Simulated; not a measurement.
# O6BrNi2Sr4, PBE: a self-consistent calculation at fixed positions

Program: an electronic-structure code (development build), plane waves with its own PAW datasets. The cell is a crystal's, with a point defect. It was generated, and needn't be a real material.

## Input

Lengths are in Å, energies in eV and positions fractional. Keys for the starting density, mixing and convergence are left out.

```yaml
crystal:
  lattice:
    - [4.011762, -0.000197, 0.001485]
    - [-0.000197, 4.007766, -0.000159]
    - [0.005723, -0.000611, 15.443154]
  atoms:
    - { symbol: O, position: [0.75903, 0.262192, 0.220958] }
    - { symbol: O, position: [0.245338, 0.758016, 0.214556] }
    - { symbol: O, position: [0.258529, 0.754496, 0.781953] }
    - { symbol: O, position: [0.742877, 0.258118, 0.78071] }
    - { symbol: Br, position: [0.742686, 0.743558, 0.415752] }
    - { symbol: Ni, position: [0.763082, 0.741826, 0.190311] }
    - { symbol: Ni, position: [0.237402, 0.254223, 0.80065] }
    - { symbol: Sr, position: [0.233828, 0.250026, 0.32502] }
    - { symbol: Sr, position: [0.753194, 0.743954, 0.675577] }
    - { symbol: O, position: [0.745081, 0.751294, 0.069184] }
    - { symbol: O, position: [0.259147, 0.2405, 0.928475] }
    - { symbol: Sr, position: [0.233576, 0.261978, 0.093374] }
    - { symbol: Sr, position: [0.750246, 0.750871, 0.911607] }
kpoints:
  mp_grid: { grid: [5, 5, 2], shift: [0.5, 0.0, 0.0] }
magnetization:
  spin_polarized: false
scf:
  occupations: { method: fermi_dirac }
  lower_state_search: "off"
hamiltonian:
  pseudopotentials: { kind: paw }
  xc: pbe
basis:
  ecutwfc: 420
```

## Result

- Free energy: -32053.3225 eV per cell, -2465.6402 eV per atom (its zero depends on the PAW datasets)
- Energy extrapolated to zero smearing: -32053.1684 eV per cell
- Valence electrons: 119
- k-points at the start of the run: 26
- Spin: not polarised

Electrons near each atom are the smooth valence density's integral over a sphere (radii in Å: O 0.95, Br 1.40, Ni 1.38, Sr 1.40). The spheres may overlap, only waves up to 11 Å⁻¹ are summed, and the values aren't ionic charges.

| Atom | Electrons |
|---|---|
| O 1 | 5.59 |
| O 2 | 5.60 |
| O 3 | 5.59 |
| O 4 | 5.59 |
| Br 5 | 6.11 |
| Ni 6 | 17.91 |
| Ni 7 | 17.81 |
| Sr 8 | 8.07 |
| Sr 9 | 8.03 |
| O 10 | 5.60 |
| O 11 | 5.56 |
| Sr 12 | 8.05 |
| Sr 13 | 8.03 |

Long-wave Fourier components of the smooth valence density, as its integral over the cell times exp(-iG·r), in electrons:

| h k l | d, Å | Re | Im |
|---|---|---|---|
| 0 0 1 | 15.443 | 29.3 | -3.25 |
| 0 0 2 | 7.722 | -40.3 | 3.85 |
| 0 0 3 | 5.148 | -25.1 | -7.82 |
| 1 0 0 | 4.012 | 3.10 | 4.35 |
| 0 1 0 | 4.008 | -1.91 | 4.29 |
| 1 0 1 | 3.884 | 18.0 | -4.62 |
| 1 0 -1 | 3.882 | -16.5 | -1.24 |
| 0 1 -1 | 3.879 | -17.5 | -3.05 |
| 0 1 1 | 3.879 | 17.0 | -1.79 |
| 0 0 4 | 3.861 | 4.41 | 4.94 |
| 1 0 2 | 3.561 | 19.0 | 2.28 |
| 1 0 -2 | 3.559 | -23.6 | 4.08 |
| 0 1 -2 | 3.557 | -20.8 | 2.66 |
| 0 1 2 | 3.557 | 23.2 | 4.49 |

This state isn't known to be the ground state.
